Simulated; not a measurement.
# Si2S2Pr2, PBE: a self-consistent calculation at fixed positions

Program: an electronic-structure code (development build), plane waves with its own PAW datasets. The cell is a known structure type with other elements put in, then strained and with its atoms displaced. It was generated, and needn't be a real material.

## Input

Lengths are in Å, energies in eV and positions fractional. Keys for the starting density, mixing and convergence are left out.

```yaml
crystal:
  lattice:
    - [4.421378, -0.015801, 0.002521]
    - [-2.224373, 3.811993, -6.5e-05]
    - [0.004722, 0.002585, 8.28895]
  atoms:
    - { symbol: Si, position: [0.330788, 0.658021, 0.750814] }
    - { symbol: Si, position: [0.674432, 0.348246, 0.252726] }
    - { symbol: S, position: [0.30782, 0.63999, 0.245784] }
    - { symbol: S, position: [0.659103, 0.340081, 0.748594] }
    - { symbol: Pr, position: [0.007046, 0.997569, 0.004009] }
    - { symbol: Pr, position: [0.989451, 0.015601, 0.495886] }
kpoints:
  mp_grid: { grid: [5, 5, 2], shift: [0.0, 0.0, 0.0] }
magnetization:
  spin_polarized: false
scf:
  occupations: { method: methfessel_paxton, width: 0.0338 }
  lower_state_search: "off"
hamiltonian:
  pseudopotentials: { kind: paw }
  xc: pbe
basis:
  ecutwfc: 420
```

## Result

- Free energy: -16947.3704 eV per cell, -2824.5617 eV per atom (its zero depends on the PAW datasets)
- Energy extrapolated to zero smearing: -16947.3695 eV per cell
- Valence electrons: 46
- k-points at the start of the run: 26
- Spin: not polarised

Electrons near each atom are the smooth valence density's integral over a sphere (radii in Å: Si 1.40, S 1.32, Pr 1.40). The spheres may overlap, only waves up to 11 Å⁻¹ are summed, and the values aren't ionic charges.

| Atom | Electrons |
|---|---|
| Si 1 | 3.17 |
| Si 2 | 3.21 |
| S 3 | 5.29 |
| S 4 | 5.27 |
| Pr 5 | 10.34 |
| Pr 6 | 10.34 |

Long-wave Fourier components of the smooth valence density, as its integral over the cell times exp(-iG·r), in electrons:

| h k l | d, Å | Re | Im |
|---|---|---|---|
| 0 0 1 | 8.289 | 0.05 | -0.58 |
| 0 0 2 | 4.144 | 4.17 | -0.18 |
| 1 -1 0 | 3.835 | 9.75 | 0.64 |
| 1 0 0 | 3.811 | 9.82 | -0.14 |
| 0 1 0 | 3.804 | 8.46 | -0.85 |
| 1 -1 1 | 3.481 | 3.05 | -1.51 |
| 1 -1 -1 | 3.479 | -2.93 | -1.28 |
| 1 0 1 | 3.464 | -2.97 | -1.88 |
| 1 0 -1 | 3.461 | 2.98 | 0.10 |
| 0 1 1 | 3.458 | 2.62 | 0.91 |
| 0 1 -1 | 3.457 | -2.62 | 0.86 |
| 1 -1 2 | 2.816 | 12.9 | 0.67 |
| 1 -1 -2 | 2.814 | 12.8 | 0.57 |
| 1 0 2 | 2.807 | 12.7 | 0.35 |

This state isn't known to be the ground state.
